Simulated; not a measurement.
# RbCd4Ge3, r2SCAN: a self-consistent calculation at fixed positions

Program: an electronic-structure code (development build), plane waves with its own PAW datasets. The cell is a known structure type with other elements put in, then strained and with its atoms displaced. It was generated, and needn't be a real material.

## Input

Lengths are in Å, energies in eV and positions fractional. Keys for the starting density, mixing and convergence are left out.

```yaml
crystal:
  lattice:
    - [4.589227, 0.012907, -0.10946]
    - [-2.283435, 3.672422, 0.068433]
    - [-2.592112, 1.263379, 12.046774]
  atoms:
    - { symbol: Rb, position: [0.478988, 0.491648, 0.493419] }
    - { symbol: Cd, position: [0.086191, 0.942271, 0.26378] }
    - { symbol: Cd, position: [0.9164, 0.084859, 0.741255] }
    - { symbol: Cd, position: [0.32678, 0.726996, 0.897624] }
    - { symbol: Cd, position: [0.680571, 0.308775, 0.090384] }
    - { symbol: Ge, position: [0.185298, 0.745311, 0.681957] }
    - { symbol: Ge, position: [0.753912, 0.228833, 0.305927] }
    - { symbol: Ge, position: [0.019149, 0.021951, 0.998865] }
kpoints:
  mp_grid: { grid: [5, 5, 2], shift: [0.5, 0.5, 0.0] }
magnetization:
  spin_polarized: false
scf:
  occupations: { method: gaussian, width: 0.0509 }
  lower_state_search: "off"
hamiltonian:
  pseudopotentials: { kind: paw }
  xc: r2scan
basis:
  ecutwfc: 500
```

## Result

- Free energy: -49258.2322 eV per cell, -6157.2790 eV per atom (its zero depends on the PAW datasets)
- Energy extrapolated to zero smearing: -49258.2283 eV per cell
- Valence electrons: 131
- k-points at the start of the run: 26
- Spin: not polarised

Electrons near each atom are the smooth valence density's integral over a sphere (radii in Å: Rb 1.40, Cd 1.40, Ge 1.40). The spheres may overlap, only waves up to 11 Å⁻¹ are summed, and the values aren't ionic charges.

| Atom | Electrons |
|---|---|
| Rb 1 | 7.50 |
| Cd 2 | 18.87 |
| Cd 3 | 18.85 |
| Cd 4 | 18.78 |
| Cd 5 | 18.80 |
| Ge 6 | 12.98 |
| Ge 7 | 13.01 |
| Ge 8 | 12.87 |

Long-wave Fourier components of the smooth valence density, as its integral over the cell times exp(-iG·r), in electrons:

| h k l | d, Å | Re | Im |
|---|---|---|---|
| 0 0 1 | 11.977 | 24.0 | 0.60 |
| 0 0 2 | 5.988 | -21.1 | 1.46 |
| 0 0 3 | 3.992 | 25.1 | 0.72 |
| 1 -1 -1 | 3.877 | 24.9 | 1.97 |
| 1 0 0 | 3.864 | 23.0 | -1.05 |
| 1 0 -1 | 3.843 | -18.3 | -2.46 |
| 1 -1 0 | 3.758 | -10.8 | -2.44 |
| 0 1 0 | 3.657 | 26.0 | -3.13 |
| 1 -1 -2 | 3.623 | 25.0 | -1.38 |
| 0 1 1 | 3.609 | -16.1 | -2.72 |
| 1 0 1 | 3.531 | 19.8 | 4.09 |
| 1 0 -2 | 3.485 | -39.7 | 1.86 |
| 0 1 -1 | 3.395 | 29.1 | -1.10 |
| 1 -1 1 | 3.351 | -35.4 | -3.61 |

This state isn't known to be the ground state.
